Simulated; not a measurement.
# W4In8, r2SCAN: a self-consistent calculation at fixed positions

Program: an electronic-structure code (development build), plane waves with its own PAW datasets. The cell is a known structure type with other elements put in, at an estimated volume. It was generated, and needn't be a real material.

## Input

Lengths are in Å, energies in eV and positions fractional. Keys for the starting density, mixing and convergence are left out.

```yaml
crystal:
  lattice:
    - [5.924407, 0.0, 0.0]
    - [0.0, 3.296996, 0.0]
    - [0.0, 0.0, 13.269088]
  atoms:
    - { symbol: W, position: [0.5414, 0.0, 0.9851] }
    - { symbol: W, position: [0.4586, 0.5, 0.4851] }
    - { symbol: W, position: [0.9005, 0.5, 0.0] }
    - { symbol: W, position: [0.0995, 0.0, 0.5] }
    - { symbol: In, position: [0.2941, 0.5, 0.0965] }
    - { symbol: In, position: [0.7059, 0.0, 0.5965] }
    - { symbol: In, position: [0.3559, 0.0, 0.3449] }
    - { symbol: In, position: [0.6441, 0.5, 0.8449] }
    - { symbol: In, position: [0.8517, 0.5, 0.3893] }
    - { symbol: In, position: [0.1483, 0.0, 0.8893] }
    - { symbol: In, position: [0.8002, 0.0, 0.14] }
    - { symbol: In, position: [0.1998, 0.5, 0.64] }
kpoints:
  mp_grid: { grid: [3, 6, 2], shift: [0.0, 0.0, 0.5] }
magnetization:
  spin_polarized: false
scf:
  occupations: { method: fermi_dirac }
  lower_state_search: "off"
hamiltonian:
  pseudopotentials: { kind: paw }
  xc: r2scan
basis:
  ecutwfc: 500
```

## Result

- Free energy: -86469.5638 eV per cell, -7205.7970 eV per atom (its zero depends on the PAW datasets)
- Energy extrapolated to zero smearing: -86469.4365 eV per cell
- Valence electrons: 160
- k-points at the start of the run: 8
- Spin: not polarised

Electrons near each atom are the smooth valence density's integral over a sphere (radii in Å: W 1.40, In 1.40). The spheres may overlap, only waves up to 11 Å⁻¹ are summed, and the values aren't ionic charges.

| Atom | Electrons |
|---|---|
| W 1 | 12.89 |
| W 2 | 12.89 |
| W 3 | 12.89 |
| W 4 | 12.89 |
| In 5 | 11.68 |
| In 6 | 11.68 |
| In 7 | 11.76 |
| In 8 | 11.76 |
| In 9 | 11.69 |
| In 10 | 11.69 |
| In 11 | 11.76 |
| In 12 | 11.76 |

Long-wave Fourier components of the smooth valence density, as its integral over the cell times exp(-iG·r), in electrons:

| h k l | d, Å | Re | Im |
|---|---|---|---|
| 0 0 2 | 6.635 | 47.6 | 4.41 |
| 1 0 0 | 5.924 | -3.34 | 0.00 |
| 1 0 1 | 5.410 | 0.48 | 11.5 |
| 1 0 -1 | 5.410 | -0.48 | 11.5 |
| 1 0 2 | 4.419 | 0.70 | -4.45 |
| 1 0 -2 | 4.419 | 0.70 | 4.45 |
| 1 0 3 | 3.544 | -0.34 | -1.96 |
| 1 0 -3 | 3.544 | 0.34 | -1.96 |
| 0 0 4 | 3.317 | -23.3 | -4.22 |
| 0 1 1 | 3.200 | 0.29 | -4.63 |
| 0 1 -1 | 3.200 | 0.29 | 4.63 |
| 2 0 0 | 2.962 | -15.4 | 0.00 |
| 1 0 4 | 2.894 | -4.11 | 8.63 |
| 1 0 -4 | 2.894 | -4.11 | -8.63 |

This state isn't known to be the ground state.
